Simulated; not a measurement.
# PdTe2Na2Ge2Al2, a composed functional: a self-consistent calculation at fixed positions

Program: an electronic-structure code (development build), plane waves with its own PAW datasets. The cell is a stack of two films. It was generated, and needn't be a real material.

## Input

Lengths are in Å, energies in eV and positions fractional. Keys for the starting density, mixing and convergence are left out.

```yaml
crystal:
  lattice:
    - [7.014397, -0.12335, 0.089903]
    - [0.556996, 4.043782, 0.045768]
    - [0.102728, 0.075146, 7.919544]
  atoms:
    - { symbol: Pd, position: [0.863951, 0.917868, 0.166329], spin: 1.0 }
    - { symbol: Te, position: [0.123566, 0.275849, 0.138038] }
    - { symbol: Te, position: [0.56715, 0.555474, 0.207737] }
    - { symbol: Na, position: [0.853044, 0.235147, 0.864339] }
    - { symbol: Na, position: [0.641063, 0.77174, 0.540402] }
    - { symbol: Ge, position: [0.452174, 0.22681, 0.824034] }
    - { symbol: Ge, position: [0.010016, 0.728473, 0.561528] }
    - { symbol: Al, position: [0.258203, 0.77407, 0.832121] }
    - { symbol: Al, position: [0.229593, 0.227253, 0.543997] }
kpoints:
  mp_grid: { grid: [3, 5, 3], shift: [0.5, 0.5, 0.5] }
magnetization:
  spin_polarized: true
scf:
  occupations: { method: fermi_dirac }
hamiltonian:
  pseudopotentials: { kind: paw }
  xc:
    exchange: { pbe: { weight: 1.0, kappa: 0.606, mu: 0.1025 } }
    correlation: { lyp: 1.0 }
basis:
  ecutwfc: 420
```

## Result

- Free energy: -33061.0374 eV per cell, -3673.4486 eV per atom (its zero depends on the PAW datasets)
- Energy extrapolated to zero smearing: -33060.9417 eV per cell
- Valence electrons: 102
- k-points at the start of the run: 23
- Spin: collinear, with every site's spin moment under 0.01 μB

Electrons near each atom are the smooth valence density's integral over a sphere (radii in Å: Pd 1.40, Te 1.40, Na 1.40, Ge 1.40, Al 1.40). The spheres may overlap, only waves up to 11 Å⁻¹ are summed, and the values aren't ionic charges.

| Atom | Electrons |
|---|---|
| Pd 1 | 17.24 |
| Te 2 | 14.09 |
| Te 3 | 14.01 |
| Na 4 | 8.37 |
| Na 5 | 8.39 |
| Ge 6 | 12.94 |
| Ge 7 | 12.87 |
| Al 8 | 2.01 |
| Al 9 | 1.95 |

Long-wave Fourier components of the smooth valence density, as its integral over the cell times exp(-iG·r), in electrons:

| h k l | d, Å | Re | Im |
|---|---|---|---|
| 0 0 1 | 7.917 | 11.7 | -12.0 |
| 1 0 0 | 6.964 | 8.47 | 12.4 |
| 1 0 1 | 5.290 | 6.74 | -8.35 |
| 1 0 -1 | 5.170 | -8.32 | 7.29 |
| 0 1 0 | 4.052 | 1.56 | -0.57 |
| 0 0 2 | 3.958 | -11.6 | -24.0 |
| 1 1 0 | 3.699 | -3.70 | 11.5 |
| 0 1 1 | 3.636 | 13.1 | -24.5 |
| 0 1 -1 | 3.579 | -6.08 | -30.3 |
| 2 0 0 | 3.482 | 19.6 | -1.28 |
| 1 0 2 | 3.476 | 14.8 | -21.1 |
| 1 0 -2 | 3.408 | 9.30 | 16.8 |
| 1 1 1 | 3.390 | -2.08 | -7.68 |
| 1 -1 0 | 3.335 | 27.1 | 1.35 |

This state isn't known to be the ground state.
